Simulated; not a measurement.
# PtSnHf, r2SCAN: a self-consistent calculation at fixed positions

Program: an electronic-structure code (development build), plane waves with its own PAW datasets. The cell matches entry 1522662 of the Crystallography Open Database, at 0.975 times its volume per atom.

## Input

Lengths are in Å, energies in eV and positions fractional. Keys for the starting density, mixing and convergence are left out.

```yaml
crystal:
  lattice:
    - [0.0, 3.128308, 3.128308]
    - [3.128308, 0.0, 3.128308]
    - [3.128308, 3.128308, 0.0]
  atoms:
    - { symbol: Pt, position: [0.5, 0.5, 0.5] }
    - { symbol: Sn, position: [0.0, 0.0, 0.0] }
    - { symbol: Hf, position: [0.25, 0.25, 0.25] }
kpoints:
  mp_grid: { grid: [5, 5, 5], shift: [0.0, 0.0, 0.0] }
magnetization:
  spin_polarized: false
scf:
  occupations: { method: fermi_dirac }
  lower_state_search: "off"
hamiltonian:
  pseudopotentials: { kind: paw }
  xc: r2scan
basis:
  ecutwfc: 500
```

## Result

- Free energy: -34309.0886 eV per cell, -11436.3629 eV per atom (its zero depends on the PAW datasets)
- Energy extrapolated to zero smearing: -34309.0673 eV per cell
- Valence electrons: 58
- k-points at the start of the run: 10
- Spin: not polarised

Electrons near each atom are the smooth valence density's integral over a sphere (radii in Å: Pt 1.40, Sn 1.40, Hf 1.40). The spheres may overlap, only waves up to 11 Å⁻¹ are summed, and the values aren't ionic charges.

| Atom | Electrons |
|---|---|
| Pt 1 | 17.13 |
| Sn 2 | 12.58 |
| Hf 3 | 24.32 |

Long-wave Fourier components of the smooth valence density, as its integral over the cell times exp(-iG·r), in electrons:

| h k l | d, Å | Re | Im |
|---|---|---|---|
| 0 0 1 | 3.612 | -3.20 | -19.3 |
| 0 1 0 | 3.612 | -3.20 | -19.3 |
| 1 0 0 | 3.612 | -3.20 | -19.3 |
| 1 1 1 | 3.612 | -3.20 | 19.3 |
| 0 1 1 | 3.128 | 1.87 | 0.00 |
| 1 0 1 | 3.128 | 1.87 | 0.00 |
| 1 1 0 | 3.128 | 1.87 | 0.00 |
| 1 2 1 | 2.212 | 27.0 | 0.00 |
| 2 1 1 | 2.212 | 27.0 | 0.00 |
| 0 1 -1 | 2.212 | 27.0 | 0.00 |
| 1 0 -1 | 2.212 | 27.0 | 0.00 |
| 1 1 2 | 2.212 | 27.0 | 0.00 |
| 1 -1 0 | 2.212 | 27.0 | 0.00 |
| 0 1 2 | 1.886 | -0.89 | 11.2 |

This state isn't known to be the ground state.
